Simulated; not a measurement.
# Co3B2Ho, PBEsol: a self-consistent calculation at fixed positions

Program: an electronic-structure code (development build), plane waves with its own PAW datasets. The cell is a known structure type with other elements put in, at an estimated volume. It was generated, and needn't be a real material.

## Input

Lengths are in Å, energies in eV and positions fractional. Keys for the starting density, mixing and convergence are left out.

```yaml
crystal:
  lattice:
    - [2.490606, 4.313853, 0.0]
    - [-2.490606, 4.313853, 0.0]
    - [0.0, 0.0, 3.087627]
  atoms:
    - { symbol: Co, position: [0.5, 0.5, 0.5] }
    - { symbol: Co, position: [0.5, 0.0, 0.5] }
    - { symbol: Co, position: [0.0, 0.5, 0.5] }
    - { symbol: B, position: [0.3333, 0.3334, 0.0] }
    - { symbol: B, position: [0.6666, 0.6667, 0.0] }
    - { symbol: Ho, position: [0.0, 0.0, 0.0] }
kpoints:
  mp_grid: { grid: [4, 4, 6], shift: [0.0, 0.0, 0.5] }
magnetization:
  spin_polarized: false
scf:
  occupations: { method: cold, width: 0.1332 }
  lower_state_search: "off"
hamiltonian:
  pseudopotentials: { kind: paw }
  xc: pbesol
basis:
  ecutwfc: 420
```

## Result

- Free energy: -26792.4436 eV per cell, -4465.4073 eV per atom (its zero depends on the PAW datasets)
- Energy extrapolated to zero smearing: -26792.4290 eV per cell
- Valence electrons: 78
- k-points at the start of the run: 21
- Spin: not polarised

Electrons near each atom are the smooth valence density's integral over a sphere (radii in Å: Co 1.39, B 1.15, Ho 1.40). The spheres may overlap, only waves up to 11 Å⁻¹ are summed, and the values aren't ionic charges.

| Atom | Electrons |
|---|---|
| Co 1 | 17.32 |
| Co 2 | 17.32 |
| Co 3 | 17.32 |
| B 4 | 2.92 |
| B 5 | 2.92 |
| Ho 6 | 19.06 |

Long-wave Fourier components of the smooth valence density, as its integral over the cell times exp(-iG·r), in electrons:

| h k l | d, Å | Re | Im |
|---|---|---|---|
| 0 1 0 | 4.314 | -0.03 | 0.00 |
| 1 0 0 | 4.314 | -0.03 | 0.00 |
| 1 1 0 | 4.314 | -0.03 | 0.00 |
| 0 0 1 | 3.088 | -21.7 | 0.00 |
| 0 1 1 | 2.511 | 22.2 | 0.00 |
| 0 1 -1 | 2.511 | 22.2 | 0.00 |
| 1 0 1 | 2.511 | 22.2 | 0.00 |
| 1 0 -1 | 2.511 | 22.2 | 0.00 |
| 1 1 1 | 2.511 | 22.2 | 0.00 |
| 1 1 -1 | 2.511 | 22.2 | 0.00 |
| 1 -1 0 | 2.491 | 2.20 | 0.00 |
| 1 2 0 | 2.491 | 2.20 | 0.00 |
| 2 1 0 | 2.491 | 2.20 | 0.00 |
| 0 2 0 | 2.157 | 39.9 | 0.00 |

This state isn't known to be the ground state.
